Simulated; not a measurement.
# F14I2, r2SCAN: a self-consistent calculation at fixed positions

Program: an electronic-structure code (development build), plane waves with its own PAW datasets. The cell is strained, with displaced atoms. It was generated, and needn't be a real material.

## Input

Lengths are in Å, energies in eV and positions fractional. Keys for the starting density, mixing and convergence are left out.

```yaml
crystal:
  lattice:
    - [-9.053648, -0.217299, 0.085635]
    - [-0.140346, -4.570329, 3.13177]
    - [0.080186, 4.496165, 3.024631]
  atoms:
    - { symbol: F, position: [0.931738, 0.166205, 0.347739] }
    - { symbol: F, position: [0.070825, 0.337451, 0.163271] }
    - { symbol: F, position: [0.572685, 0.656041, 0.84657] }
    - { symbol: F, position: [0.433278, 0.841139, 0.661539] }
    - { symbol: I, position: [0.99487, 0.002366, 0.000866] }
    - { symbol: I, position: [0.502723, 0.494774, 0.494565] }
    - { symbol: F, position: [0.171397, 0.925454, 0.165691] }
    - { symbol: F, position: [0.837131, 0.170839, 0.908571] }
    - { symbol: F, position: [0.336402, 0.429608, 0.663754] }
    - { symbol: F, position: [0.667865, 0.656051, 0.405494] }
    - { symbol: F, position: [0.99751, 0.29842, 0.302865] }
    - { symbol: F, position: [0.499339, 0.780789, 0.795247] }
    - { symbol: F, position: [0.881884, 0.929858, 0.259608] }
    - { symbol: F, position: [0.110434, 0.261292, 0.938573] }
    - { symbol: F, position: [0.614525, 0.438005, 0.762614] }
    - { symbol: F, position: [0.384893, 0.760247, 0.438828] }
kpoints:
  mp_grid: { grid: [2, 4, 4], shift: [0.5, 0.0, 0.5] }
magnetization:
  spin_polarized: false
scf:
  occupations: { method: fermi_dirac }
  lower_state_search: "off"
hamiltonian:
  pseudopotentials: { kind: paw }
  xc: r2scan
basis:
  ecutwfc: 500
```

## Result

- Free energy: -26254.1564 eV per cell, -1640.8848 eV per atom (its zero depends on the PAW datasets)
- Energy extrapolated to zero smearing: -26254.0972 eV per cell
- Valence electrons: 132
- k-points at the start of the run: 16
- Spin: not polarised

Electrons near each atom are the smooth valence density's integral over a sphere (radii in Å: F 0.96, I 1.40). The spheres may overlap, only waves up to 11 Å⁻¹ are summed, and the values aren't ionic charges.

| Atom | Electrons |
|---|---|
| F 1 | 8.70 |
| F 2 | 8.84 |
| F 3 | 9.34 |
| F 4 | 9.11 |
| I 5 | 16.96 |
| I 6 | 17.03 |
| F 7 | 6.78 |
| F 8 | 6.83 |
| F 9 | 6.78 |
| F 10 | 6.76 |
| F 11 | 9.49 |
| F 12 | 9.99 |
| F 13 | 7.20 |
| F 14 | 7.51 |
| F 15 | 7.68 |
| F 16 | 7.54 |

Long-wave Fourier components of the smooth valence density, as its integral over the cell times exp(-iG·r), in electrons:

| h k l | d, Å | Re | Im |
|---|---|---|---|
| 1 0 0 | 9.044 | -0.02 | 1.14 |
| 0 1 0 | 5.146 | -1.62 | -0.54 |
| 0 0 1 | 5.036 | -0.31 | -0.81 |
| 1 1 0 | 4.557 | 39.6 | -39.0 |
| 0 1 -1 | 4.528 | 37.2 | 0.74 |
| 2 0 0 | 4.522 | 44.0 | 0.93 |
| 1 0 -1 | 4.422 | 37.8 | 37.0 |
| 1 -1 0 | 4.393 | 38.8 | 37.5 |
| 1 0 1 | 4.378 | 37.5 | -36.4 |
| 1 1 -1 | 4.129 | -2.01 | -2.09 |
| 1 -1 1 | 3.974 | 1.78 | -0.33 |
| 2 1 0 | 3.471 | -3.35 | 16.2 |
| 2 0 -1 | 3.385 | -1.59 | -16.7 |
| 2 0 1 | 3.345 | 1.11 | -15.3 |

This state isn't known to be the ground state.
